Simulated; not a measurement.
# CmAs, PBE: a self-consistent calculation at fixed positions

Program: an electronic-structure code (development build), plane waves with its own PAW datasets. The cell matches entry 1008976 of the Crystallography Open Database, at 1.042 times its volume per atom.

## Input

Lengths are in Å, energies in eV and positions fractional. Keys for the starting density, mixing and convergence are left out.

```yaml
crystal:
  lattice:
    - [0.0, 2.991096, 2.991096]
    - [2.991096, 0.0, 2.991096]
    - [2.991096, 2.991096, 0.0]
  atoms:
    - { symbol: Cm, position: [0.5, 0.5, 0.5] }
    - { symbol: As, position: [0.0, 0.0, 0.0] }
kpoints:
  mp_grid: { grid: [5, 5, 5], shift: [0.0, 0.0, 0.0] }
magnetization:
  spin_polarized: false
scf:
  occupations: { method: fermi_dirac }
  lower_state_search: "off"
hamiltonian:
  pseudopotentials: { kind: paw }
  xc: pbe
basis:
  ecutwfc: 420
```

## Result

- Free energy: -21048.3417 eV per cell, -10524.1709 eV per atom (its zero depends on the PAW datasets)
- Energy extrapolated to zero smearing: -21047.9870 eV per cell
- Valence electrons: 33
- k-points at the start of the run: 10
- Spin: not polarised

Electrons near each atom are the smooth valence density's integral over a sphere (radii in Å: Cm 1.40, As 1.40). The spheres may overlap, only waves up to 11 Å⁻¹ are summed, and the values aren't ionic charges.

| Atom | Electrons |
|---|---|
| Cm 1 | 15.40 |
| As 2 | 14.15 |

Long-wave Fourier components of the smooth valence density, as its integral over the cell times exp(-iG·r), in electrons:

| h k l | d, Å | Re | Im |
|---|---|---|---|
| 0 1 0 | 3.454 | 0.08 | 0.00 |
| 1 0 0 | 3.454 | 0.08 | 0.00 |
| 1 1 1 | 3.454 | 0.08 | 0.00 |
| 0 0 1 | 3.454 | 0.08 | 0.00 |
| 0 1 1 | 2.991 | 19.6 | 0.00 |
| 1 0 1 | 2.991 | 19.6 | 0.00 |
| 1 1 0 | 2.991 | 19.6 | 0.00 |
| 1 2 1 | 2.115 | 13.6 | 0.00 |
| 2 1 1 | 2.115 | 13.6 | 0.00 |
| 0 1 -1 | 2.115 | 13.6 | 0.00 |
| 1 0 -1 | 2.115 | 13.6 | 0.00 |
| 1 1 2 | 2.115 | 13.6 | 0.00 |
| 1 -1 0 | 2.115 | 13.6 | 0.00 |
| 0 2 1 | 1.804 | 1.85 | 0.00 |

This state isn't known to be the ground state.
